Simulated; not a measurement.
# Gd3Al7Au2, PBE: a self-consistent calculation at fixed positions

Program: an electronic-structure code (development build), plane waves with its own PAW datasets. The cell is a known structure type with other elements put in, then strained and with its atoms displaced. It was generated, and needn't be a real material.

## Input

Lengths are in Å, energies in eV and positions fractional. Keys for the starting density, mixing and convergence are left out.

```yaml
crystal:
  lattice:
    - [2.675631, 4.669475, -0.028316]
    - [-2.74245, 4.708054, 0.005155]
    - [-0.030602, -3.146964, 8.545258]
  atoms:
    - { symbol: Gd, position: [0.02509, 0.996153, 0.980044] }
    - { symbol: Gd, position: [0.135363, 0.16367, 0.43006] }
    - { symbol: Gd, position: [0.831649, 0.904838, 0.564743] }
    - { symbol: Al, position: [0.551199, 0.06328, 0.250872] }
    - { symbol: Al, position: [0.508789, 0.590779, 0.242826] }
    - { symbol: Al, position: [0.133659, 0.533326, 0.251091] }
    - { symbol: Al, position: [0.39542, 0.958812, 0.755109] }
    - { symbol: Al, position: [0.918287, 0.430112, 0.753929] }
    - { symbol: Al, position: [0.387807, 0.411106, 0.744658] }
    - { symbol: Al, position: [0.522704, 0.528051, 0.5095] }
    - { symbol: Au, position: [0.332159, 0.315524, 0.043931] }
    - { symbol: Au, position: [0.676719, 0.627916, 0.993421] }
kpoints:
  mp_grid: { grid: [4, 4, 2], shift: [0.5, 0.5, 0.5] }
magnetization:
  spin_polarized: false
scf:
  occupations: { method: fermi_dirac }
  lower_state_search: "off"
hamiltonian:
  pseudopotentials: { kind: paw }
  xc: pbe
basis:
  ecutwfc: 420
```

## Result

- Free energy: -58039.7652 eV per cell, -4836.6471 eV per atom (its zero depends on the PAW datasets)
- Energy extrapolated to zero smearing: -58038.5874 eV per cell
- Valence electrons: 113
- k-points at the start of the run: 16
- Spin: not polarised

Electrons near each atom are the smooth valence density's integral over a sphere (radii in Å: Gd 1.40, Al 1.40, Au 1.40). The spheres may overlap, only waves up to 11 Å⁻¹ are summed, and the values aren't ionic charges.

| Atom | Electrons |
|---|---|
| Gd 1 | 15.92 |
| Gd 2 | 16.03 |
| Gd 3 | 16.02 |
| Al 4 | 2.57 |
| Al 5 | 2.69 |
| Al 6 | 2.90 |
| Al 7 | 2.33 |
| Al 8 | 2.41 |
| Al 9 | 2.33 |
| Al 10 | 2.37 |
| Au 11 | 18.39 |
| Au 12 | 18.04 |

Long-wave Fourier components of the smooth valence density, as its integral over the cell times exp(-iG·r), in electrons:

| h k l | d, Å | Re | Im |
|---|---|---|---|
| 0 0 1 | 8.537 | 18.7 | -2.38 |
| 0 1 0 | 4.649 | 11.8 | -7.07 |
| 1 1 -1 | 4.616 | 7.62 | -9.67 |
| 1 0 0 | 4.576 | 10.8 | -1.72 |
| 0 1 -1 | 4.417 | -7.28 | -3.23 |
| 1 0 -1 | 4.399 | -0.87 | -6.14 |
| 1 1 0 | 4.395 | -6.38 | -3.40 |
| 0 0 2 | 4.269 | 51.1 | -2.81 |
| 0 1 1 | 3.814 | -27.0 | 5.33 |
| 1 1 -2 | 3.792 | -25.9 | -9.58 |
| 1 0 1 | 3.745 | -23.9 | -0.03 |
| 1 0 -2 | 3.471 | 1.95 | -4.93 |
| 0 1 -2 | 3.457 | 3.61 | -4.71 |
| 1 1 1 | 3.450 | -1.45 | -0.07 |

This state isn't known to be the ground state.
